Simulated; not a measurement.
# Mg2N4Be4, PBE: a self-consistent calculation at fixed positions

Program: an electronic-structure code (development build), plane waves with its own PAW datasets. The cell is disordered. It was generated, and needn't be a real material.

## Input

Lengths are in Å, energies in eV and positions fractional. Keys for the starting density, mixing and convergence are left out.

```yaml
crystal:
  lattice:
    - [3.368883, -0.77103, 0.645197]
    - [0.498999, 4.142519, 0.840089]
    - [0.361351, 0.34486, 5.834722]
  atoms:
    - { symbol: Mg, position: [0.351126, 0.201277, 0.967501] }
    - { symbol: Mg, position: [0.773367, 0.427718, 0.20457] }
    - { symbol: "N", position: [0.16103, 0.69076, 0.810126] }
    - { symbol: "N", position: [0.564212, 0.244759, 0.589307] }
    - { symbol: "N", position: [0.197812, 0.008896, 0.56035] }
    - { symbol: "N", position: [0.349855, 0.684991, 0.053051] }
    - { symbol: Be, position: [0.931134, 0.730998, 0.445015] }
    - { symbol: Be, position: [0.970003, 0.348774, 0.709829] }
    - { symbol: Be, position: [0.697452, 0.849139, 0.751695] }
    - { symbol: Be, position: [0.500714, 0.889702, 0.303383] }
kpoints:
  mp_grid: { grid: [5, 5, 4], shift: [0.0, 0.5, 0.5] }
magnetization:
  spin_polarized: false
scf:
  occupations: { method: fermi_dirac }
  lower_state_search: "off"
hamiltonian:
  pseudopotentials: { kind: paw }
  xc: pbe
basis:
  ecutwfc: 420
```

## Result

- Free energy: -5744.8152 eV per cell, -574.4815 eV per atom (its zero depends on the PAW datasets)
- Energy extrapolated to zero smearing: -5744.7831 eV per cell
- Valence electrons: 48
- k-points at the start of the run: 50
- Spin: not polarised

Electrons near each atom are the smooth valence density's integral over a sphere (radii in Å: Mg 1.40, N 1.02, Be 1.31). The spheres may overlap, only waves up to 11 Å⁻¹ are summed, and the values aren't ionic charges.

| Atom | Electrons |
|---|---|
| Mg 1 | 9.79 |
| Mg 2 | 9.73 |
| N 3 | 4.97 |
| N 4 | 4.96 |
| N 5 | 4.97 |
| N 6 | 4.95 |
| Be 7 | 2.65 |
| Be 8 | 2.81 |
| Be 9 | 3.31 |
| Be 10 | 2.56 |

Long-wave Fourier components of the smooth valence density, as the integral over the cell of the density times exp(-iG·r), in electrons:

| h k l | d, Å | Re | Im |
|---|---|---|---|
| 0 0 1 | 5.465 | 6.90 | 0.86 |
| 0 1 0 | 4.072 | -3.11 | -6.28 |
| 0 1 1 | 3.828 | -6.15 | 6.17 |
| 1 0 0 | 3.392 | -5.38 | -5.09 |
| 1 0 1 | 3.282 | 5.77 | -5.97 |
| 0 1 -1 | 2.895 | -3.36 | -7.66 |
| 1 -1 0 | 2.795 | -4.84 | -14.1 |
| 0 0 2 | 2.733 | 3.53 | -5.36 |
| 0 1 2 | 2.643 | 6.03 | -2.25 |
| 1 1 1 | 2.610 | -12.9 | -1.15 |
| 1 0 -1 | 2.600 | -12.5 | -4.92 |
| 1 -1 1 | 2.504 | -0.57 | 2.22 |
| 1 -1 -1 | 2.473 | 1.21 | -2.06 |
| 1 0 2 | 2.456 | -1.98 | -10.3 |

This state isn't known to be the ground state.
